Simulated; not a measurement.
# O8Nd2V2, r2SCAN: a self-consistent calculation at fixed positions

Program: an electronic-structure code (development build), plane waves with its own PAW datasets. The cell is a known structure type with other elements put in, at an estimated volume. It was generated, and needn't be a real material.

## Input

Lengths are in Å, energies in eV and positions fractional. Keys for the starting density, mixing and convergence are left out.

```yaml
crystal:
  lattice:
    - [-3.66014141, 3.66014141, 3.23484143]
    - [3.66014141, -3.66014141, 3.23484143]
    - [3.66014141, 3.66014141, -3.23484143]
  atoms:
    - { symbol: O, position: [0.509, 0.324, 0.185] }
    - { symbol: O, position: [0.074, 0.389, 0.315] }
    - { symbol: O, position: [0.139, 0.324, 0.815] }
    - { symbol: O, position: [0.074, 0.759, 0.685] }
    - { symbol: O, position: [0.241, 0.926, 0.315] }
    - { symbol: O, position: [0.676, 0.491, 0.815] }
    - { symbol: O, position: [0.611, 0.926, 0.685] }
    - { symbol: O, position: [0.676, 0.861, 0.185] }
    - { symbol: Nd, position: [0.0, 0.0, 0.0] }
    - { symbol: Nd, position: [0.75, 0.25, 0.5] }
    - { symbol: V, position: [0.5, 0.5, 0.0] }
    - { symbol: V, position: [0.25, 0.75, 0.5] }
kpoints:
  mp_grid: { grid: [4, 4, 4], shift: [0.0, 0.0, 0.0] }
magnetization:
  spin_polarized: false
scf:
  occupations: { method: fermi_dirac, width: 0.0854 }
  lower_state_search: standard
hamiltonian:
  pseudopotentials: { kind: paw }
  xc: r2scan
basis:
  ecutwfc: 500
```

## Result

- Free energy: -25084.8220 eV per cell, -2090.4018 eV per atom (its zero depends on the PAW datasets)
- Energy extrapolated to zero smearing: -25084.5130 eV per cell
- Valence electrons: 102
- k-points at the start of the run: 36 (the crystal's symmetry wasn't imposed)
- Spin: not polarised

Electrons near each atom are the smooth valence density's integral over a sphere (radii in Å: O 0.95, Nd 1.40, V 1.40). The spheres may overlap, only waves up to 11 Å⁻¹ are summed, and the values aren't ionic charges.

| Atom | Electrons |
|---|---|
| O 1 | 5.72 |
| O 2 | 5.72 |
| O 3 | 5.72 |
| O 4 | 5.72 |
| O 5 | 5.72 |
| O 6 | 5.72 |
| O 7 | 5.72 |
| O 8 | 5.72 |
| Nd 9 | 11.46 |
| Nd 10 | 11.46 |
| V 11 | 14.04 |
| V 12 | 14.04 |

Long-wave Fourier components of the smooth valence density, as its integral over the cell times exp(-iG·r), in electrons:

| h k l | d, Å | Re | Im |
|---|---|---|---|
| 0 1 0 | 4.848 | -1.47 | 1.47 |
| 0 1 -1 | 4.848 | -1.47 | -1.47 |
| 1 0 0 | 4.848 | -1.47 | -1.47 |
| 1 0 -1 | 4.848 | -1.47 | 1.47 |
| 1 -1 1 | 3.660 | 40.6 | 0.00 |
| 1 -1 -1 | 3.660 | 40.6 | 0.00 |
| 0 1 1 | 2.921 | -9.11 | -9.11 |
| 0 1 -2 | 2.921 | -9.11 | 9.11 |
| 1 0 1 | 2.921 | -9.11 | 9.11 |
| 1 0 -2 | 2.921 | -9.11 | -9.11 |
| 1 -2 0 | 2.921 | -9.11 | 9.11 |
| 1 -2 1 | 2.921 | -9.11 | -9.11 |
| 2 -1 0 | 2.921 | -9.11 | 9.11 |
| 2 -1 -1 | 2.921 | -9.11 | -9.11 |

This state isn't known to be the ground state.
